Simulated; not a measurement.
# Au3Ga3Mg3, PBE: a self-consistent calculation at fixed positions

Program: an electronic-structure code (development build), plane waves with its own PAW datasets. The cell is strained, with displaced atoms. It was generated, and needn't be a real material.

## Input

Lengths are in Å, energies in eV and positions fractional. Keys for the starting density, mixing and convergence are left out.

```yaml
crystal:
  lattice:
    - [7.124354, -0.000914, 0.017207]
    - [-3.562968, 6.171957, -0.004354]
    - [0.007879, 0.002247, 3.285158]
  atoms:
    - { symbol: Au, position: [0.994611, 0.995138, 0.066371] }
    - { symbol: Au, position: [0.305107, 0.652246, 0.469355] }
    - { symbol: Au, position: [0.684241, 0.314726, 0.432335] }
    - { symbol: Ga, position: [0.251001, 0.006009, 0.462905] }
    - { symbol: Ga, position: [0.707053, 0.706343, 0.537616] }
    - { symbol: Ga, position: [0.993389, 0.300523, 0.526435] }
    - { symbol: Mg, position: [0.601822, 0.979679, 0.034894] }
    - { symbol: Mg, position: [0.360187, 0.394591, 0.939574] }
    - { symbol: Mg, position: [0.975359, 0.592002, 0.962138] }
kpoints:
  mp_grid: { grid: [3, 3, 6], shift: [0.0, 0.0, 0.0] }
magnetization:
  spin_polarized: false
scf:
  occupations: { method: fermi_dirac, width: 0.0207 }
hamiltonian:
  pseudopotentials: { kind: paw }
  xc: pbe
basis:
  ecutwfc: 420
```

## Result

- Free energy: -56569.7197 eV per cell, -6285.5244 eV per atom (its zero depends on the PAW datasets)
- Energy extrapolated to zero smearing: -56569.7167 eV per cell
- Valence electrons: 126
- k-points at the start of the run: 28
- Spin: not polarised

Electrons near each atom are the smooth valence density's integral over a sphere (radii in Å: Au 1.40, Ga 1.40, Mg 1.40). The spheres may overlap, only waves up to 11 Å⁻¹ are summed, and the values aren't ionic charges.

| Atom | Electrons |
|---|---|
| Au 1 | 18.27 |
| Au 2 | 18.17 |
| Au 3 | 18.17 |
| Ga 4 | 12.43 |
| Ga 5 | 12.21 |
| Ga 6 | 12.63 |
| Mg 7 | 9.21 |
| Mg 8 | 9.19 |
| Mg 9 | 9.33 |

Long-wave Fourier components of the smooth valence density, as its integral over the cell times exp(-iG·r), in electrons:

| h k l | d, Å | Re | Im |
|---|---|---|---|
| 0 1 0 | 6.171 | -0.38 | -0.95 |
| 1 -1 0 | 6.171 | -0.73 | 2.90 |
| 1 0 0 | 6.170 | 8.78 | 0.05 |
| 1 -2 0 | 3.563 | 19.8 | -13.9 |
| 1 1 0 | 3.562 | 14.6 | -5.57 |
| 2 -1 0 | 3.562 | 15.4 | -2.33 |
| 0 0 1 | 3.285 | -19.1 | -8.29 |
| 0 2 0 | 3.086 | 5.21 | 0.29 |
| 2 -2 0 | 3.086 | 7.65 | -2.96 |
| 2 0 0 | 3.085 | -5.87 | -1.86 |
| 1 0 1 | 2.905 | 9.92 | 1.56 |
| 1 -1 1 | 2.904 | 10.9 | 4.27 |
| 0 1 1 | 2.901 | 11.1 | -7.93 |
| 0 1 -1 | 2.898 | 15.4 | 11.2 |

This state isn't known to be the ground state.
